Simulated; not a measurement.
# PYbCr2, PBEsol: a self-consistent calculation at fixed positions

Program: an electronic-structure code (development build), plane waves with its own PAW datasets. The cell is a known structure type with other elements put in, at an estimated volume. It was generated, and needn't be a real material.

## Input

Lengths are in Å, energies in eV and positions fractional. Keys for the starting density, mixing and convergence are left out.

```yaml
crystal:
  lattice:
    - [1.926242, 3.336346, 0.0]
    - [-1.926242, 3.336346, 0.0]
    - [-1.926242, 1.112113, 6.29741]
  atoms:
    - { symbol: P, position: [0.5, 0.0, 0.5] }
    - { symbol: Yb, position: [0.0, 0.0, 0.0] }
    - { symbol: Cr, position: [0.245, 0.51, 0.735] }
    - { symbol: Cr, position: [0.755, 0.49, 0.265] }
kpoints:
  mp_grid: { grid: [6, 6, 3], shift: [0.0, 0.5, 0.0] }
magnetization:
  spin_polarized: false
scf:
  occupations: { method: methfessel_paxton, width: 0.0108 }
  lower_state_search: "off"
hamiltonian:
  pseudopotentials: { kind: paw }
  xc: pbesol
basis:
  ecutwfc: 420
```

## Result

- Free energy: -21109.8451 eV per cell, -5277.4613 eV per atom (its zero depends on the PAW datasets)
- Energy extrapolated to zero smearing: -21109.8450 eV per cell
- Valence electrons: 57
- k-points at the start of the run: 33
- Spin: not polarised

Electrons near each atom are the smooth valence density's integral over a sphere (radii in Å: P 1.39, Yb 1.40, Cr 1.40). The spheres may overlap, only waves up to 11 Å⁻¹ are summed, and the values aren't ionic charges.

| Atom | Electrons |
|---|---|
| P 1 | 4.32 |
| Yb 2 | 22.26 |
| Cr 3 | 13.07 |
| Cr 4 | 13.07 |

Long-wave Fourier components of the smooth valence density, as its integral over the cell times exp(-iG·r), in electrons:

| h k l | d, Å | Re | Im |
|---|---|---|---|
| 0 0 1 | 6.297 | 15.3 | 0.00 |
| 0 1 1 | 3.285 | 15.8 | 0.00 |
| 1 0 0 | 3.285 | 15.8 | 0.00 |
| 1 1 0 | 3.285 | 15.8 | 0.00 |
| 0 0 2 | 3.149 | -0.05 | 0.00 |
| 1 1 1 | 3.146 | -0.48 | 0.00 |
| 0 1 0 | 3.146 | -0.48 | 0.00 |
| 1 0 -1 | 3.146 | -0.48 | 0.00 |
| 1 0 1 | 2.725 | 34.0 | 0.00 |
| 1 1 -1 | 2.725 | 34.0 | 0.00 |
| 0 1 2 | 2.725 | 34.0 | 0.00 |
| 0 1 -1 | 2.501 | 16.0 | 0.00 |
| 1 0 -2 | 2.501 | 16.0 | 0.00 |
| 1 1 2 | 2.501 | 16.0 | 0.00 |

This state isn't known to be the ground state.
